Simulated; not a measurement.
# Mg4Sn4Sr4, r2SCAN: a self-consistent calculation at fixed positions

Program: an electronic-structure code (development build), plane waves with its own PAW datasets. The cell matches entry 1523525 of the Crystallography Open Database, at 0.973 times its volume per atom.

## Input

Lengths are in Å, energies in eV and positions fractional. Keys for the starting density, mixing and convergence are left out.

```yaml
crystal:
  lattice:
    - [8.10667, 0.0, 0.0]
    - [0.0, 4.875895, 0.0]
    - [0.0, 0.0, 8.671561]
  atoms:
    - { symbol: Mg, position: [0.644, 0.25, 0.066] }
    - { symbol: Mg, position: [0.856, 0.75, 0.566] }
    - { symbol: Mg, position: [0.144, 0.25, 0.434] }
    - { symbol: Mg, position: [0.356, 0.75, 0.934] }
    - { symbol: Sn, position: [0.278, 0.25, 0.108] }
    - { symbol: Sn, position: [0.222, 0.75, 0.608] }
    - { symbol: Sn, position: [0.778, 0.25, 0.392] }
    - { symbol: Sn, position: [0.722, 0.75, 0.892] }
    - { symbol: Sr, position: [0.511, 0.25, 0.688] }
    - { symbol: Sr, position: [0.989, 0.75, 0.188] }
    - { symbol: Sr, position: [0.011, 0.25, 0.812] }
    - { symbol: Sr, position: [0.489, 0.75, 0.312] }
kpoints:
  mp_grid: { grid: [3, 4, 2], shift: [0.0, 0.5, 0.0] }
magnetization:
  spin_polarized: false
scf:
  occupations: { method: fermi_dirac, width: 0.098 }
  lower_state_search: "off"
hamiltonian:
  pseudopotentials: { kind: paw }
  xc: r2scan
basis:
  ecutwfc: 500
```

## Result

- Free energy: -46088.6449 eV per cell, -3840.7204 eV per atom (its zero depends on the PAW datasets)
- Energy extrapolated to zero smearing: -46088.6318 eV per cell
- Valence electrons: 136
- k-points at the start of the run: 8
- Spin: not polarised

Electrons near each atom are the smooth valence density's integral over a sphere (radii in Å: Mg 1.40, Sn 1.40, Sr 1.40). The spheres may overlap, only waves up to 11 Å⁻¹ are summed, and the values aren't ionic charges.

| Atom | Electrons |
|---|---|
| Mg 1 | 8.88 |
| Mg 2 | 8.88 |
| Mg 3 | 8.88 |
| Mg 4 | 8.88 |
| Sn 5 | 12.40 |
| Sn 6 | 12.40 |
| Sn 7 | 12.40 |
| Sn 8 | 12.40 |
| Sr 9 | 8.03 |
| Sr 10 | 8.03 |
| Sr 11 | 8.03 |
| Sr 12 | 8.03 |

Long-wave Fourier components of the smooth valence density, as its integral over the cell times exp(-iG·r), in electrons:

| h k l | d, Å | Re | Im |
|---|---|---|---|
| 1 0 1 | 5.922 | -14.8 | 0.00 |
| 1 0 -1 | 5.922 | -14.8 | 0.00 |
| 0 0 2 | 4.336 | 12.6 | 0.00 |
| 0 1 1 | 4.250 | -16.0 | 0.00 |
| 0 1 -1 | 4.250 | 16.0 | 0.00 |
| 2 0 0 | 4.053 | -21.7 | 0.00 |
| 1 0 2 | 3.823 | -19.0 | 0.00 |
| 1 0 -2 | 3.823 | 19.0 | 0.00 |
| 1 1 1 | 3.764 | -8.34 | 0.00 |
| 1 1 -1 | 3.764 | -8.34 | 0.00 |
| 1 -1 1 | 3.764 | 8.34 | 0.00 |
| 1 -1 -1 | 3.764 | 8.34 | 0.00 |
| 2 0 1 | 3.672 | -0.71 | 0.00 |
| 2 0 -1 | 3.672 | 0.71 | 0.00 |

This state isn't known to be the ground state.
